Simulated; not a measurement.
# O8N2Cl2Sn4, r2SCAN: a self-consistent calculation at fixed positions

Program: an electronic-structure code (development build), plane waves with its own PAW datasets. The cell is a known structure type with other elements put in, then strained and with its atoms displaced. It was generated, and needn't be a real material.

## Input

Lengths are in Å, energies in eV and positions fractional. Keys for the starting density, mixing and convergence are left out.

```yaml
crystal:
  lattice:
    - [-13.833206, 0.151711, -0.023172]
    - [0.008124, 0.090412, 4.590494]
    - [-0.044599, 4.50171, 2.377962]
  atoms:
    - { symbol: O, position: [0.837774, 0.299983, 0.606583] }
    - { symbol: O, position: [0.157625, 0.923486, 0.368309] }
    - { symbol: O, position: [0.655162, 0.289047, 0.614222] }
    - { symbol: O, position: [0.345959, 0.876321, 0.403241] }
    - { symbol: O, position: [0.747994, 0.921867, 0.083333] }
    - { symbol: O, position: [0.254212, 0.019513, 0.937547] }
    - { symbol: "N", position: [0.748477, 0.047246, 0.722372] }
    - { symbol: "N", position: [0.24695, 0.778897, 0.258693] }
    - { symbol: Cl, position: [0.997596, 0.540584, 0.974842] }
    - { symbol: Cl, position: [0.496348, 0.513883, 0.989973] }
    - { symbol: O, position: [0.753269, 0.751229, 0.673755] }
    - { symbol: O, position: [0.255678, 0.406282, 0.349604] }
    - { symbol: Sn, position: [0.881284, 0.811734, 0.376408] }
    - { symbol: Sn, position: [0.118271, 0.174161, 0.639282] }
    - { symbol: Sn, position: [0.609393, 0.800335, 0.375107] }
    - { symbol: Sn, position: [0.3827, 0.171446, 0.613905] }
kpoints:
  mp_grid: { grid: [2, 5, 4], shift: [0.0, 0.0, 0.0] }
magnetization:
  spin_polarized: false
scf:
  occupations: { method: fermi_dirac }
  lower_state_search: "off"
hamiltonian:
  pseudopotentials: { kind: paw }
  xc: r2scan
total_charge: 2
basis:
  ecutwfc: 500
```

## Result

- Free energy: -31631.4851 eV per cell, -1976.9678 eV per atom (its zero depends on the PAW datasets)
- Energy extrapolated to zero smearing: -31631.3811 eV per cell
- Valence electrons: 126
- k-points at the start of the run: 22
- Spin: not polarised

Electrons near each atom are the smooth valence density's integral over a sphere (radii in Å: O 0.95, N 1.02, Cl 1.28, Sn 1.40). The spheres may overlap, only waves up to 11 Å⁻¹ are summed, and the values aren't ionic charges.

| Atom | Electrons |
|---|---|
| O 1 | 5.55 |
| O 2 | 5.48 |
| O 3 | 5.51 |
| O 4 | 5.46 |
| O 5 | 5.51 |
| O 6 | 5.66 |
| N 7 | 4.78 |
| N 8 | 4.84 |
| Cl 9 | 6.02 |
| Cl 10 | 6.02 |
| O 11 | 5.58 |
| O 12 | 5.58 |
| Sn 13 | 11.86 |
| Sn 14 | 11.82 |
| Sn 15 | 11.80 |
| Sn 16 | 11.88 |

Long-wave Fourier components of the smooth valence density, as its integral over the cell times exp(-iG·r), in electrons:

| h k l | d, Å | Re | Im |
|---|---|---|---|
| 1 0 0 | 13.831 | -1.18 | -0.39 |
| 2 0 0 | 6.915 | -22.6 | 1.09 |
| 3 0 0 | 4.610 | -1.08 | 0.01 |
| 0 0 1 | 4.453 | -31.6 | 0.86 |
| 1 0 1 | 4.266 | -2.17 | 0.83 |
| 1 0 -1 | 4.212 | 5.17 | -1.31 |
| 0 1 1 | 4.144 | 20.4 | 3.72 |
| 0 1 0 | 4.016 | 21.1 | 5.13 |
| 1 1 1 | 3.977 | 15.3 | 2.51 |
| 1 -1 -1 | 3.962 | -15.3 | 3.10 |
| 1 -1 0 | 3.871 | 17.0 | -4.30 |
| 1 1 0 | 3.843 | -15.8 | -4.32 |
| 2 0 1 | 3.782 | 9.38 | -1.17 |
| 2 0 -1 | 3.707 | 8.13 | -2.27 |

This state isn't known to be the ground state.
